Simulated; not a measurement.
# La4S2Fe4Sn2Se4, LDA: a self-consistent calculation at fixed positions

Program: an electronic-structure code (development build), plane waves with its own PAW datasets. The cell is a stack of two films. It was generated, and needn't be a real material.

## Input

Lengths are in Å, energies in eV and positions fractional. Keys for the starting density, mixing and convergence are left out.

```yaml
crystal:
  lattice:
    - [3.841334, -0.017621, 0.040287]
    - [-1.905404, -3.412329, -0.048351]
    - [0.309865, 0.250523, 28.925827]
  atoms:
    - { symbol: La, position: [0.740582, 0.505406, 0.553575] }
    - { symbol: La, position: [0.64176, 0.527257, 0.257426] }
    - { symbol: La, position: [0.686906, 0.546747, 0.387848] }
    - { symbol: La, position: [0.74385, 0.51263, 0.095815] }
    - { symbol: S, position: [0.098397, 0.211311, 0.470572] }
    - { symbol: S, position: [0.415152, 0.929157, 0.182505] }
    - { symbol: Fe, position: [0.018118, 0.201684, 0.033403] }
    - { symbol: Fe, position: [0.393691, 0.809974, 0.323626] }
    - { symbol: Fe, position: [0.988202, 0.130842, 0.32288] }
    - { symbol: Fe, position: [0.41579, 0.892234, 0.033394] }
    - { symbol: Sn, position: [0.897461, 0.855271, 0.692865] }
    - { symbol: Sn, position: [0.986671, 0.850593, 0.893251] }
    - { symbol: Se, position: [0.64444, 0.138986, 0.736575] }
    - { symbol: Se, position: [0.591928, 0.170597, 0.958071] }
    - { symbol: Se, position: [0.294408, 0.491719, 0.636064] }
    - { symbol: Se, position: [0.267801, 0.468355, 0.841718] }
kpoints:
  mp_grid: { grid: [5, 5, 1], shift: [0.5, 0.0, 0.0] }
magnetization:
  spin_polarized: false
scf:
  occupations: { method: fermi_dirac }
  lower_state_search: "off"
hamiltonian:
  pseudopotentials: { kind: paw }
  xc: lda
basis:
  ecutwfc: 420
```

## Result

- Free energy: -77020.5427 eV per cell, -4813.7839 eV per atom (its zero depends on the PAW datasets)
- Energy extrapolated to zero smearing: -77020.2958 eV per cell
- Valence electrons: 212
- k-points at the start of the run: 13
- Spin: not polarised

Electrons near each atom are the smooth valence density's integral over a sphere (radii in Å: La 1.40, S 1.32, Fe 1.40, Sn 1.40, Se 1.40). The spheres may overlap, only waves up to 11 Å⁻¹ are summed, and the values aren't ionic charges.

| Atom | Electrons |
|---|---|
| La 1 | 8.16 |
| La 2 | 8.35 |
| La 3 | 8.33 |
| La 4 | 8.34 |
| S 5 | 5.16 |
| S 6 | 5.19 |
| Fe 7 | 16.17 |
| Fe 8 | 16.49 |
| Fe 9 | 16.41 |
| Fe 10 | 16.26 |
| Sn 11 | 12.57 |
| Sn 12 | 12.22 |
| Se 13 | 15.31 |
| Se 14 | 14.97 |
| Se 15 | 15.12 |
| Se 16 | 14.97 |

Long-wave Fourier components of the smooth valence density, as its integral over the cell times exp(-iG·r), in electrons:

| h k l | d, Å | Re | Im |
|---|---|---|---|
| 0 0 1 | 28.918 | 21.8 | 4.85 |
| 0 0 2 | 14.459 | -3.17 | 13.4 |
| 0 0 3 | 9.639 | 62.4 | -1.17 |
| 0 0 4 | 7.229 | -1.44 | -27.3 |
| 0 0 5 | 5.784 | -22.9 | -10.1 |
| 0 0 6 | 4.820 | 26.1 | -24.4 |
| 0 0 7 | 4.131 | 7.48 | -35.4 |
| 0 0 8 | 3.615 | -13.8 | 7.33 |
| 0 1 0 | 3.421 | 11.2 | -8.42 |
| 0 1 -1 | 3.404 | 13.5 | 0.00 |
| 0 1 1 | 3.390 | 27.2 | -18.4 |
| 1 0 0 | 3.362 | -6.91 | -1.02 |
| 1 0 1 | 3.344 | -4.08 | 0.37 |
| 0 1 -2 | 3.342 | 2.11 | -21.1 |

This state isn't known to be the ground state.
